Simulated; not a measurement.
# Gd2Ge2, PBE: a self-consistent calculation at fixed positions

Program: an electronic-structure code (development build), plane waves with its own PAW datasets. The cell is a known structure type with other elements put in, at an estimated volume. It was generated, and needn't be a real material.

## Input

Lengths are in Å, energies in eV and positions fractional. Keys for the starting density, mixing and convergence are left out.

```yaml
crystal:
  lattice:
    - [2.91033681, 2.91033681, 5.82067362]
    - [-2.91033681, 2.91033681, 0.0]
    - [2.91033681, 2.91033681, 0.0]
  atoms:
    - { symbol: Gd, position: [0.0, 0.0, 0.0], spin: 7.0 }
    - { symbol: Gd, position: [0.5, 0.5, 0.0], spin: -7.0 }
    - { symbol: Ge, position: [0.0, 0.5, 0.5], spin: 0.0 }
    - { symbol: Ge, position: [0.5, 0.0, 0.5], spin: 0.0 }
kpoints:
  mp_grid: { grid: [3, 5, 5], shift: [0.0, 0.5, 0.5] }
magnetization:
  spin_polarized: true
scf:
  occupations: { method: fermi_dirac }
hamiltonian:
  pseudopotentials: { kind: paw }
  xc: pbe
basis:
  ecutwfc: 420
```

## Result

- Free energy: -27256.9242 eV per cell, -6814.2311 eV per atom (its zero depends on the PAW datasets)
- Energy extrapolated to zero smearing: -27256.8603 eV per cell
- Valence electrons: 64
- k-points at the start of the run: 24
- Spin: collinear
- Total spin moment of the cell: about 0.0 μB

Electrons near each atom are the smooth valence density's integral over a sphere (radii in Å: Gd 1.40, Ge 1.40). The spheres may overlap, only waves up to 11 Å⁻¹ are summed, and the values aren't ionic charges. The spin moments are the program's own, from other spheres that don't overlap.

| Atom | Electrons | Spin moment, μB |
|---|---|---|
| Gd 1 | 15.70 | 6.99 |
| Gd 2 | 15.70 | -6.99 |
| Ge 3 | 12.97 | -0.01 |
| Ge 4 | 12.97 | 0.01 |

Long-wave Fourier components of the smooth valence density, as the integral over the cell of the density times exp(-iG·r), in electrons:

| h k l | d, Å | Re | Im |
|---|---|---|---|
| 0 0 1 | 3.361 | 2.10 | 0.00 |
| 1 1 0 | 3.361 | 2.10 | 0.00 |
| 1 -1 0 | 3.361 | 2.10 | 0.00 |
| 2 0 1 | 3.361 | 2.11 | 0.00 |
| 1 1 1 | 2.910 | 39.2 | 0.00 |
| 1 -1 1 | 2.910 | 39.2 | 0.00 |
| 2 0 0 | 2.910 | 39.2 | 0.00 |
| 3 1 1 | 2.058 | 28.5 | 0.00 |
| 3 -1 1 | 2.058 | 28.5 | 0.00 |
| 0 2 0 | 2.058 | 28.5 | 0.00 |
| 1 1 -1 | 2.058 | 28.5 | 0.00 |
| 1 -1 -1 | 2.058 | 28.5 | 0.00 |
| 2 0 2 | 2.058 | 28.5 | 0.00 |
| 2 0 -1 | 1.755 | -2.59 | 0.00 |

This state isn't known to be the ground state.
